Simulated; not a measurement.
# As4Sc4, a composed functional: a self-consistent calculation at fixed positions

Program: an electronic-structure code (development build), plane waves with its own PAW datasets. The cell is strained, with displaced atoms. It was generated, and needn't be a real material.

## Input

Lengths are in Å, energies in eV and positions fractional. Keys for the starting density, mixing and convergence are left out.

```yaml
crystal:
  lattice:
    - [-2.730621, 2.620691, 5.490128]
    - [3.012437, -2.659917, 5.65065]
    - [2.738428, 2.507203, 0.060648]
  atoms:
    - { symbol: As, position: [0.237175, 0.255331, 0.991884] }
    - { symbol: As, position: [0.245575, 0.74342, 0.457638] }
    - { symbol: As, position: [0.733139, 0.265469, 0.492129] }
    - { symbol: As, position: [0.768387, 0.744367, 0.966297] }
    - { symbol: Sc, position: [0.000397, 0.983747, 0.993894] }
    - { symbol: Sc, position: [0.019504, 0.457033, 0.558289] }
    - { symbol: Sc, position: [0.49454, 0.030174, 0.422793] }
    - { symbol: Sc, position: [0.501326, 0.496563, 0.002817] }
kpoints:
  mp_grid: { grid: [2, 2, 3], shift: [0, 0, 0] }
magnetization:
  spin_polarized: false
scf:
  occupations: { method: fermi_dirac, width: 0.019 }
hamiltonian:
  pseudopotentials: { kind: paw }
  xc:
    exchange: pbe
    correlation: pbe
    exx: { coeff: 0.102, omega: 0.291 }
basis:
  ecutwfc: 420
```

## Result

The hybrid ran on the mesh above. Its free energy and density were then corrected to a 3×3×5 mesh, by adding the change that a PBE run showed between the two meshes.

- Free energy: -27978.8601 eV per cell, -3497.3575 eV per atom (its zero depends on the PAW datasets)
- Valence electrons: 104
- k-points at the start of the run: 8
- Spin: not polarised

Electrons near each atom are the smooth valence density's integral over a sphere (radii in Å: As 1.40, Sc 1.40). The spheres may overlap, only waves up to 11 Å⁻¹ are summed, and the values aren't ionic charges.

| Atom | Electrons |
|---|---|
| As 1 | 14.65 |
| As 2 | 14.32 |
| As 3 | 14.40 |
| As 4 | 14.20 |
| Sc 5 | 9.61 |
| Sc 6 | 9.84 |
| Sc 7 | 9.61 |
| Sc 8 | 9.64 |

Long-wave Fourier components of the smooth valence density, as its integral over the cell times exp(-iG·r), in electrons:

| h k l | d, Å | Re | Im |
|---|---|---|---|
| 0 1 0 | 6.490 | -2.73 | -3.46 |
| 1 0 0 | 6.257 | 1.55 | -1.52 |
| 1 1 0 | 5.565 | 0.18 | 2.56 |
| 1 -1 0 | 3.884 | 0.76 | -2.44 |
| 0 0 1 | 3.698 | 1.47 | -1.23 |
| 1 2 0 | 3.400 | -3.11 | 6.43 |
| 0 1 1 | 3.342 | 1.58 | -1.59 |
| 2 1 0 | 3.298 | -3.80 | -0.20 |
| 1 0 -1 | 3.259 | 6.39 | -5.86 |
| 0 2 0 | 3.245 | -17.2 | 3.81 |
| 2 0 0 | 3.128 | -15.1 | -3.37 |
| 1 1 1 | 3.122 | -15.4 | -4.89 |
| 1 0 1 | 3.113 | -1.15 | 6.39 |
| 0 1 -1 | 3.098 | 0.30 | 8.11 |

This state isn't known to be the ground state.
